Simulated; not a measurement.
# In2S2, HSE06 with spin-orbit coupling: a self-consistent calculation at fixed positions

Program: an electronic-structure code (development build), plane waves with its own PAW datasets. The cell is a known structure type with other elements put in, then strained and with its atoms displaced. It was generated, and needn't be a real material.

## Input

Lengths are in Å, energies in eV and positions fractional. Keys for the starting density, mixing and convergence are left out.

```yaml
crystal:
  lattice:
    - [-0.034413, -2.002169, 3.322126]
    - [0.970229, -1.732867, -3.316984]
    - [7.73791, 0.017422, -0.070831]
  atoms:
    - { symbol: In, position: [0.482458, 0.00289, 0.490077] }
    - { symbol: In, position: [0.983842, 0.006351, 0.003106] }
    - { symbol: S, position: [0.761218, 0.524877, 0.689384] }
    - { symbol: S, position: [0.264359, 0.491353, 0.309828] }
kpoints:
  mp_grid: { grid: [3, 3, 1], shift: [0, 0, 0] }
magnetization:
  noncollinear: true
  spin_orbit: true
scf:
  occupations: { method: fermi_dirac, width: 0.0724 }
hamiltonian:
  pseudopotentials: { kind: paw_fr }
  xc: hse06
basis:
  ecutwfc: 420
```

## Result

The hybrid ran on the mesh above. Its free energy and density were then corrected to a 5×6×3 mesh, by adding the change that a PBE run showed between the two meshes.

- Free energy: -13006.4801 eV per cell, -3251.6200 eV per atom (its zero depends on the PAW datasets)
- Valence electrons: 38
- k-points at the start of the run: 5
- Spin: spinor wavefunctions, with every site's spin moment under 0.01 μB

Electrons near each atom are the smooth valence density's integral over a sphere (radii in Å: In 1.40, S 1.32). The spheres may overlap, only waves up to 11 Å⁻¹ are summed, and the values aren't ionic charges.

| Atom | Electrons |
|---|---|
| In 1 | 11.39 |
| In 2 | 11.23 |
| S 3 | 5.31 |
| S 4 | 5.37 |

Long-wave Fourier components of the smooth valence density, as its integral over the cell times exp(-iG·r), in electrons:

| h k l | d, Å | Re | Im |
|---|---|---|---|
| 0 0 1 | 7.408 | -3.91 | -0.93 |
| 0 0 2 | 3.704 | 12.3 | 0.70 |
| 1 0 0 | 3.316 | 0.00 | -0.07 |
| 1 -1 0 | 3.314 | 0.76 | 0.09 |
| 0 1 1 | 3.299 | 1.73 | -0.92 |
| 1 -1 -1 | 3.230 | 10.1 | 1.99 |
| 0 1 0 | 3.194 | 9.97 | -0.16 |
| 1 0 1 | 3.191 | 10.3 | 2.43 |
| 1 0 -1 | 2.885 | 19.1 | 0.83 |
| 0 1 2 | 2.861 | 18.3 | 0.00 |
| 1 -1 1 | 2.855 | 18.5 | 2.10 |
| 1 -1 -2 | 2.700 | 2.51 | 1.09 |
| 0 1 -1 | 2.667 | 2.00 | 0.29 |
| 1 0 2 | 2.655 | 3.08 | -1.39 |

This state isn't known to be the ground state.
